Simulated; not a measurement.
# FeRbCl3, a composed functional: a self-consistent calculation at fixed positions

Program: an electronic-structure code (development build), plane waves with its own PAW datasets. The cell is a known structure type with other elements put in, at an estimated volume. It was generated, and needn't be a real material.

## Input

Lengths are in Å, energies in eV and positions fractional. Keys for the starting density, mixing and convergence are left out.

```yaml
crystal:
  lattice:
    - [5.3613589, 0.0, 0.0]
    - [0.0, 5.3613589, 0.0]
    - [0.0, 0.0, 5.3613589]
  atoms:
    - { symbol: Fe, position: [0.5, 0.5, 0.5], spin: 4.0 }
    - { symbol: Rb, position: [0.0, 0.0, 0.0] }
    - { symbol: Cl, position: [0.5, 0.5, 0.0] }
    - { symbol: Cl, position: [0.0, 0.5, 0.5] }
    - { symbol: Cl, position: [0.5, 0.0, 0.5] }
kpoints:
  mp_grid: { grid: [4, 4, 4], shift: [0, 0, 0] }
magnetization:
  spin_polarized: true
scf:
  occupations: { method: gaussian, width: 0.2259 }
hamiltonian:
  pseudopotentials: { kind: paw }
  xc: { exchange: pbe, correlation: pbe, exx: { coeff: 0.205 } }
basis:
  ecutwfc: 420
```

## Result

- Free energy: -10996.2338 eV per cell, -2199.2468 eV per atom (its zero depends on the PAW datasets)
- Energy extrapolated to zero smearing: -10996.2338 eV per cell
- Valence electrons: 46
- k-points at the start of the run: 10
- Spin: collinear
- Total spin moment of the cell: about 4.0 μB

Electrons near each atom are the smooth valence density's integral over a sphere (radii in Å: Fe 1.40, Rb 1.40, Cl 1.28). The spheres may overlap, only waves up to 11 Å⁻¹ are summed, and the values aren't ionic charges. The spin moments are the program's own, from other spheres that don't overlap.

| Atom | Electrons | Spin moment, μB |
|---|---|---|
| Fe 1 | 14.57 | 3.74 |
| Rb 2 | 7.43 | 0.00 |
| Cl 3 | 6.20 | 0.04 |
| Cl 4 | 6.21 | 0.04 |
| Cl 5 | 6.20 | 0.04 |

Long-wave Fourier components of the smooth valence density, as its integral over the cell times exp(-iG·r), in electrons:

| h k l | d, Å | Re | Im |
|---|---|---|---|
| 0 0 1 | 5.361 | -12.9 | 0.00 |
| 0 1 0 | 5.361 | -12.9 | 0.00 |
| 1 0 0 | 5.361 | -12.9 | 0.00 |
| 0 1 1 | 3.791 | 13.2 | 0.00 |
| 0 1 -1 | 3.791 | 13.0 | 0.00 |
| 1 0 1 | 3.791 | 13.1 | 0.00 |
| 1 0 -1 | 3.791 | 13.1 | 0.00 |
| 1 1 0 | 3.791 | 13.1 | 0.00 |
| 1 -1 0 | 3.791 | 13.1 | 0.00 |
| 1 1 1 | 3.095 | 3.95 | 0.00 |
| 1 1 -1 | 3.095 | 4.04 | 0.00 |
| 1 -1 1 | 3.095 | 4.04 | 0.00 |
| 1 -1 -1 | 3.095 | 3.95 | 0.00 |
| 0 0 2 | 2.681 | 22.9 | 0.00 |

This state isn't known to be the ground state.
